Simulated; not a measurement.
# Gd2Rh2, a composed functional: a self-consistent calculation at fixed positions

Program: an electronic-structure code (development build), plane waves with its own PAW datasets. The cell is a known structure type with other elements put in, then strained and with its atoms displaced. It was generated, and needn't be a real material.

## Input

Lengths are in Å, energies in eV and positions fractional. Keys for the starting density, mixing and convergence are left out.

```yaml
crystal:
  lattice:
    - [3.684301, -0.000865, -0.001405]
    - [1.843373, -5.196809, -0.005999]
    - [0.00171, -0.004566, -4.47907]
  atoms:
    - { symbol: Gd, position: [0.170407, 0.733255, 0.732408] }
    - { symbol: Gd, position: [0.732944, 0.298746, 0.261111] }
    - { symbol: Rh, position: [0.412644, 0.203675, 0.786045] }
    - { symbol: Rh, position: [0.619267, 0.815386, 0.218222] }
kpoints:
  mp_grid: { grid: [5, 4, 4], shift: [0.5, 0.5, 0.5] }
magnetization:
  spin_polarized: false
scf:
  occupations: { method: fermi_dirac }
  lower_state_search: "off"
hamiltonian:
  pseudopotentials: { kind: paw }
  xc: { exchange: { b88: 0.9, pbe: 0.1 }, correlation: pbe }
basis:
  ecutwfc: 420
```

## Result

- Free energy: -31542.0350 eV per cell, -7885.5088 eV per atom (its zero depends on the PAW datasets)
- Energy extrapolated to zero smearing: -31541.2486 eV per cell
- Valence electrons: 70
- k-points at the start of the run: 40
- Spin: not polarised

Electrons near each atom are the smooth valence density's integral over a sphere (radii in Å: Gd 1.40, Rh 1.40). The spheres may overlap, only waves up to 11 Å⁻¹ are summed, and the values aren't ionic charges.

| Atom | Electrons |
|---|---|
| Gd 1 | 15.97 |
| Gd 2 | 16.06 |
| Rh 3 | 16.31 |
| Rh 4 | 16.27 |

Long-wave Fourier components of the smooth valence density, as its integral over the cell times exp(-iG·r), in electrons:

| h k l | d, Å | Re | Im |
|---|---|---|---|
| 0 1 0 | 5.196 | 3.98 | 0.00 |
| 0 0 1 | 4.479 | 3.36 | -0.13 |
| 1 1 0 | 3.473 | 1.37 | 7.62 |
| 1 0 0 | 3.472 | -14.6 | 3.32 |
| 0 1 1 | 3.396 | 1.24 | 0.05 |
| 0 1 -1 | 3.389 | 2.88 | -1.85 |
| 1 1 1 | 2.747 | -22.8 | 0.40 |
| 1 0 1 | 2.744 | 26.0 | 4.97 |
| 1 0 -1 | 2.744 | -33.5 | -4.09 |
| 1 1 -1 | 2.743 | 12.7 | 0.07 |
| 0 2 0 | 2.598 | -30.8 | 5.08 |
| 1 2 0 | 2.524 | -6.19 | -1.92 |
| 1 -1 0 | 2.523 | -11.1 | -7.27 |
| 0 2 1 | 2.249 | 14.6 | -2.34 |

This state isn't known to be the ground state.
